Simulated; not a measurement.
# Sn2H8, r2SCAN: a self-consistent calculation at fixed positions

Program: an electronic-structure code (development build), plane waves with its own PAW datasets. The cell is strained, with displaced atoms. It was generated, and needn't be a real material.

## Input

Lengths are in Å, energies in eV and positions fractional. Keys for the starting density, mixing and convergence are left out.

```yaml
crystal:
  lattice:
    - [-0.013411, 4.476492, -0.005273]
    - [4.392122, -2.251332, 0.010774]
    - [-0.172116, 2.247554, -7.541095]
  atoms:
    - { symbol: Sn, position: [0.908362, 0.783786, 0.759394] }
    - { symbol: Sn, position: [0.098653, 0.279352, 0.24232] }
    - { symbol: H, position: [0.974765, 0.489091, 0.808885] }
    - { symbol: H, position: [0.32923, 0.042485, 0.687483] }
    - { symbol: H, position: [0.012361, 0.556546, 0.205904] }
    - { symbol: H, position: [0.662569, 0.954889, 0.291106] }
    - { symbol: H, position: [0.730595, 0.603935, 0.581823] }
    - { symbol: H, position: [0.671542, 0.859202, 0.932138] }
    - { symbol: H, position: [0.178762, 0.325778, 0.442655] }
    - { symbol: H, position: [0.273736, 0.127388, 0.090945] }
kpoints:
  mp_grid: { grid: [5, 4, 3], shift: [0.0, 0.5, 0.0] }
magnetization:
  spin_polarized: false
scf:
  occupations: { method: fermi_dirac, width: 0.0985 }
  lower_state_search: "off"
hamiltonian:
  pseudopotentials: { kind: paw }
  xc: r2scan
basis:
  ecutwfc: 500
```

## Result

- Free energy: -12201.4460 eV per cell, -1220.1446 eV per atom (its zero depends on the PAW datasets)
- Energy extrapolated to zero smearing: -12201.4460 eV per cell
- Valence electrons: 36
- k-points at the start of the run: 30
- Spin: not polarised

Electrons near each atom are the smooth valence density's integral over a sphere (radii in Å: Sn 1.40, H 0.66). The spheres may overlap, only waves up to 11 Å⁻¹ are summed, and the values aren't ionic charges.

| Atom | Electrons |
|---|---|
| Sn 1 | 12.66 |
| Sn 2 | 12.71 |
| H 3 | 0.67 |
| H 4 | 0.66 |
| H 5 | 0.68 |
| H 6 | 0.63 |
| H 7 | 0.65 |
| H 8 | 0.72 |
| H 9 | 0.67 |
| H 10 | 0.76 |

Long-wave Fourier components of the smooth valence density, as the integral over the cell of the density times exp(-iG·r), in electrons:

| h k l | d, Å | Re | Im |
|---|---|---|---|
| 0 0 1 | 7.538 | 1.24 | -0.07 |
| 0 1 0 | 4.384 | 0.35 | 0.02 |
| 1 -1 1 | 3.876 | 16.9 | 2.85 |
| 1 0 0 | 3.854 | 16.7 | -0.28 |
| 1 -1 0 | 3.851 | 10.8 | 1.83 |
| 1 0 1 | 3.838 | -10.1 | 0.14 |
| 0 1 -1 | 3.830 | 20.2 | -2.89 |
| 0 0 2 | 3.769 | -19.8 | -0.08 |
| 0 1 1 | 3.751 | -18.3 | 3.81 |
| 1 -1 2 | 3.148 | -8.46 | -1.32 |
| 1 0 -1 | 3.132 | 10.5 | 0.15 |
| 1 -1 -1 | 3.108 | -14.8 | -2.36 |
| 1 0 2 | 3.106 | -16.5 | 0.65 |
| 0 1 -2 | 2.892 | 1.56 | -0.45 |

This state isn't known to be the ground state.
